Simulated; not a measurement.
# O4I2Bi2Ba2, PBE: a self-consistent calculation at fixed positions

Program: an electronic-structure code (development build), plane waves with its own PAW datasets. The cell is strained, with displaced atoms. It was generated, and needn't be a real material.

## Input

Lengths are in Å, energies in eV and positions fractional. Keys for the starting density, mixing and convergence are left out.

```yaml
crystal:
  lattice:
    - [6.086097, 0.060861, 0.055968]
    - [2.972509, -7.007575, 0.092347]
    - [-0.053859, 0.053439, -5.987845]
  atoms:
    - { symbol: O, position: [0.266447, 0.983104, 0.973547] }
    - { symbol: O, position: [0.71146, 0.988093, 0.513741] }
    - { symbol: O, position: [0.738035, 0.987762, 0.952523] }
    - { symbol: O, position: [0.252239, 0.99574, 0.479261] }
    - { symbol: I, position: [0.718092, 0.49441, 0.738857] }
    - { symbol: I, position: [0.227803, 0.536178, 0.253696] }
    - { symbol: Bi, position: [0.04763, 0.901539, 0.767272] }
    - { symbol: Bi, position: [0.916753, 0.135737, 0.191959] }
    - { symbol: Ba, position: [0.394465, 0.211011, 0.717405] }
    - { symbol: Ba, position: [0.591583, 0.7955, 0.236959] }
kpoints:
  mp_grid: { grid: [3, 3, 3], shift: [0.0, 0.5, 0.5] }
magnetization:
  spin_polarized: false
scf:
  occupations: { method: fermi_dirac }
  lower_state_search: "off"
hamiltonian:
  pseudopotentials: { kind: paw }
  xc: pbe
basis:
  ecutwfc: 420
```

## Result

- Free energy: -53992.8135 eV per cell, -5399.2813 eV per atom (its zero depends on the PAW datasets)
- Energy extrapolated to zero smearing: -53992.8133 eV per cell
- Valence electrons: 108
- k-points at the start of the run: 14
- Spin: not polarised

Electrons near each atom are the smooth valence density's integral over a sphere (radii in Å: O 0.95, I 1.40, Bi 1.40, Ba 1.40). The spheres may overlap, only waves up to 11 Å⁻¹ are summed, and the values aren't ionic charges.

| Atom | Electrons |
|---|---|
| O 1 | 5.66 |
| O 2 | 5.57 |
| O 3 | 5.66 |
| O 4 | 5.55 |
| I 5 | 15.13 |
| I 6 | 15.13 |
| Bi 7 | 12.91 |
| Bi 8 | 12.54 |
| Ba 9 | 7.47 |
| Ba 10 | 7.45 |

Long-wave Fourier components of the smooth valence density, as the integral over the cell of the density times exp(-iG·r), in electrons:

| h k l | d, Å | Re | Im |
|---|---|---|---|
| 0 1 0 | 7.036 | 16.1 | 2.32 |
| 0 0 1 | 5.986 | 2.99 | 2.98 |
| 1 0 0 | 5.626 | 6.98 | 1.57 |
| 1 1 0 | 5.544 | 13.8 | -0.29 |
| 0 1 -1 | 4.601 | 3.24 | -3.97 |
| 0 1 1 | 4.519 | 4.87 | 3.56 |
| 1 0 -1 | 4.120 | 18.0 | 4.57 |
| 1 1 -1 | 4.117 | -4.51 | -3.28 |
| 1 0 1 | 4.080 | -7.62 | -0.96 |
| 1 1 1 | 4.020 | 15.5 | 0.79 |
| 1 -1 0 | 3.752 | 6.51 | 1.32 |
| 1 2 0 | 3.679 | 3.73 | -1.36 |
| 0 2 0 | 3.518 | 35.3 | -1.46 |
| 1 -1 1 | 3.184 | 41.1 | 13.0 |

This state isn't known to be the ground state.
